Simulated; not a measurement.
# Au2Ca2Sn2, PBE with spin-orbit coupling: a self-consistent calculation at fixed positions

Program: an electronic-structure code (development build), plane waves with its own PAW datasets. The cell is a known structure type with other elements put in, at an estimated volume. It was generated, and needn't be a real material.

## Input

Lengths are in Å, energies in eV and positions fractional. Keys for the starting density, mixing and convergence are left out.

```yaml
crystal:
  lattice:
    - [2.283438, 3.955027, 0.0]
    - [-2.283438, 3.955027, 0.0]
    - [0.0, 0.0, 7.722839]
  atoms:
    - { symbol: Au, position: [0.3333, 0.3334, 0.25] }
    - { symbol: Au, position: [0.6666, 0.6667, 0.75] }
    - { symbol: Ca, position: [0.0, 0.0, 0.0] }
    - { symbol: Ca, position: [0.0, 0.0, 0.5] }
    - { symbol: Sn, position: [0.3333, 0.3334, 0.75] }
    - { symbol: Sn, position: [0.6666, 0.6667, 0.25] }
kpoints:
  mp_grid: { grid: [5, 5, 3], shift: [0.0, 0.0, 0.5] }
magnetization:
  noncollinear: true
  spin_orbit: true
scf:
  occupations: { method: fermi_dirac }
hamiltonian:
  pseudopotentials: { kind: paw_fr }
  xc: pbe
basis:
  ecutwfc: 420
```

## Result

- Free energy: -42064.0382 eV per cell, -7010.6730 eV per atom (its zero depends on the PAW datasets)
- Energy extrapolated to zero smearing: -42063.9868 eV per cell
- Valence electrons: 86
- k-points at the start of the run: 18
- Spin: spinor wavefunctions, with every site's spin moment under 0.01 μB

Electrons near each atom are the smooth valence density's integral over a sphere (radii in Å: Au 1.40, Ca 1.40, Sn 1.40). The spheres may overlap, only waves up to 11 Å⁻¹ are summed, and the values aren't ionic charges.

| Atom | Electrons |
|---|---|
| Au 1 | 18.00 |
| Au 2 | 18.00 |
| Ca 3 | 8.46 |
| Ca 4 | 8.46 |
| Sn 5 | 12.46 |
| Sn 6 | 12.46 |

Long-wave Fourier components of the smooth valence density, as the integral over the cell of the density times exp(-iG·r), in electrons:

| h k l | d, Å | Re | Im |
|---|---|---|---|
| 0 1 0 | 3.955 | -10.6 | 0.01 |
| 1 0 0 | 3.955 | -10.6 | -0.01 |
| 1 1 0 | 3.955 | -10.6 | 0.00 |
| 0 0 2 | 3.861 | -34.3 | 0.00 |
| 0 1 1 | 3.520 | -6.96 | 0.00 |
| 0 1 -1 | 3.520 | 6.96 | 0.00 |
| 1 0 1 | 3.520 | -6.96 | 0.00 |
| 1 0 -1 | 3.520 | 6.96 | 0.00 |
| 1 1 1 | 3.520 | 6.96 | 0.00 |
| 1 1 -1 | 3.520 | -6.96 | 0.00 |
| 0 1 2 | 2.763 | 28.7 | -0.01 |
| 0 1 -2 | 2.763 | 28.7 | -0.01 |
| 1 0 2 | 2.763 | 28.7 | 0.01 |
| 1 0 -2 | 2.763 | 28.7 | 0.01 |

This state isn't known to be the ground state.
